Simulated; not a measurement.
# MnF2, r2SCAN: a self-consistent calculation at fixed positions

Program: an electronic-structure code (development build), plane waves with its own PAW datasets. The cell is a known structure type with other elements put in, then strained and with its atoms displaced. It was generated, and needn't be a real material.

## Input

Lengths are in Å, energies in eV and positions fractional. Keys for the starting density, mixing and convergence are left out.

```yaml
crystal:
  lattice:
    - [-0.001292, 2.465857, 2.426995]
    - [2.470365, -0.01091, 2.436613]
    - [2.463235, 2.468346, -0.00378]
  atoms:
    - { symbol: Mn, position: [0.971541, 0.019657, 0.010742] }
    - { symbol: F, position: [0.236297, 0.227396, 0.244817] }
    - { symbol: F, position: [0.740246, 0.740187, 0.732125] }
kpoints:
  mp_grid: { grid: [6, 6, 6], shift: [0.5, 0.0, 0.0] }
magnetization:
  spin_polarized: true
scf:
  occupations: { method: fermi_dirac }
hamiltonian:
  pseudopotentials: { kind: paw }
  xc: r2scan
basis:
  ecutwfc: 500
```

## Result

- Free energy: -5525.8602 eV per cell, -1841.9534 eV per atom (its zero depends on the PAW datasets)
- Energy extrapolated to zero smearing: -5525.8602 eV per cell
- Valence electrons: 29
- k-points at the start of the run: 108
- Spin: collinear
- Total spin moment of the cell: about 5.0 μB

Electrons near each atom are the smooth valence density's integral over a sphere (radii in Å: Mn 1.40, F 0.96). The spheres may overlap, only waves up to 11 Å⁻¹ are summed, and the values aren't ionic charges. The spin moments are the program's own, from other spheres that don't overlap.

| Atom | Electrons | Spin moment, μB |
|---|---|---|
| Mn 1 | 14.38 | 4.14 |
| F 2 | 6.84 | 0.11 |
| F 3 | 6.84 | 0.11 |

Long-wave Fourier components of the smooth valence density, as its integral over the cell times exp(-iG·r), in electrons:

| h k l | d, Å | Re | Im |
|---|---|---|---|
| 0 1 0 | 2.849 | 10.4 | -1.19 |
| 0 0 1 | 2.838 | 9.60 | -0.70 |
| 1 0 0 | 2.834 | 10.0 | 1.79 |
| 1 1 1 | 2.832 | 9.90 | -0.15 |
| 1 0 1 | 2.473 | -0.58 | -0.41 |
| 0 1 1 | 2.467 | -0.65 | -3.45 |
| 1 1 0 | 2.434 | -0.47 | -1.19 |
| 1 -1 0 | 1.750 | 13.2 | 1.78 |
| 1 1 2 | 1.744 | 13.0 | 1.61 |
| 0 1 -1 | 1.739 | 13.3 | -0.17 |
| 1 2 1 | 1.735 | 12.8 | 1.42 |
| 1 0 -1 | 1.731 | 13.1 | 1.60 |
| 2 1 1 | 1.730 | 12.8 | 3.21 |
| 1 -1 1 | 1.492 | 4.81 | 1.22 |

This state isn't known to be the ground state.
